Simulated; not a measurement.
# KMgF3, a composed functional: a self-consistent calculation at fixed positions

Program: an electronic-structure code (development build), plane waves with its own PAW datasets. The cell matches entry 9006966 of the Crystallography Open Database, at 1.045 times its volume per atom.

## Input

Lengths are in Å, energies in eV and positions fractional. Keys for the starting density, mixing and convergence are left out.

```yaml
crystal:
  lattice:
    - [4.048176, 0.0, 0.0]
    - [0.0, 4.048176, 0.0]
    - [0.0, 0.0, 4.048176]
  atoms:
    - { symbol: K, position: [0.5, 0.5, 0.5] }
    - { symbol: Mg, position: [0.0, 0.0, 0.0] }
    - { symbol: F, position: [0.5, 0.0, 0.0] }
    - { symbol: F, position: [0.0, 0.5, 0.0] }
    - { symbol: F, position: [0.0, 0.0, 0.5] }
kpoints:
  mp_grid: { grid: [3, 3, 3], shift: [0, 0, 0] }
magnetization:
  spin_polarized: false
scf:
  occupations: { method: fermi_dirac, width: 0.1043 }
hamiltonian:
  pseudopotentials: { kind: paw }
  xc: { preset: r2scan0, exx: 0.232 }
basis:
  ecutwfc: 500
```

## Result

The hybrid ran on the mesh above. Its free energy and density were then corrected to a 5×5×5 mesh, by adding the change that an r2SCAN run showed between the two meshes.

- Free energy: -5905.8773 eV per cell, -1181.1755 eV per atom (its zero depends on the PAW datasets)
- Valence electrons: 40
- k-points at the start of the run: 4
- Spin: not polarised

Electrons near each atom are the smooth valence density's integral over a sphere (radii in Å: K 1.40, Mg 1.40, F 0.96). The spheres may overlap, only waves up to 11 Å⁻¹ are summed, and the values aren't ionic charges.

| Atom | Electrons |
|---|---|
| K 1 | 7.83 |
| Mg 2 | 9.64 |
| F 3 | 6.79 |
| F 4 | 6.79 |
| F 5 | 6.79 |

Long-wave Fourier components of the smooth valence density, as its integral over the cell times exp(-iG·r), in electrons:

| h k l | d, Å | Re | Im |
|---|---|---|---|
| 0 0 1 | 4.048 | 7.85 | 0.00 |
| 0 1 0 | 4.048 | 7.85 | 0.00 |
| 1 0 0 | 4.048 | 7.85 | 0.00 |
| 0 1 1 | 2.862 | 6.32 | 0.00 |
| 0 1 -1 | 2.862 | 6.32 | 0.00 |
| 1 0 1 | 2.862 | 6.32 | 0.00 |
| 1 0 -1 | 2.862 | 6.32 | 0.00 |
| 1 1 0 | 2.862 | 6.32 | 0.00 |
| 1 -1 0 | 2.862 | 6.32 | 0.00 |
| 1 1 1 | 2.337 | -11.6 | 0.00 |
| 1 1 -1 | 2.337 | -11.6 | 0.00 |
| 1 -1 1 | 2.337 | -11.6 | 0.00 |
| 1 -1 -1 | 2.337 | -11.6 | 0.00 |
| 0 0 2 | 2.024 | 21.1 | 0.00 |

This state isn't known to be the ground state.
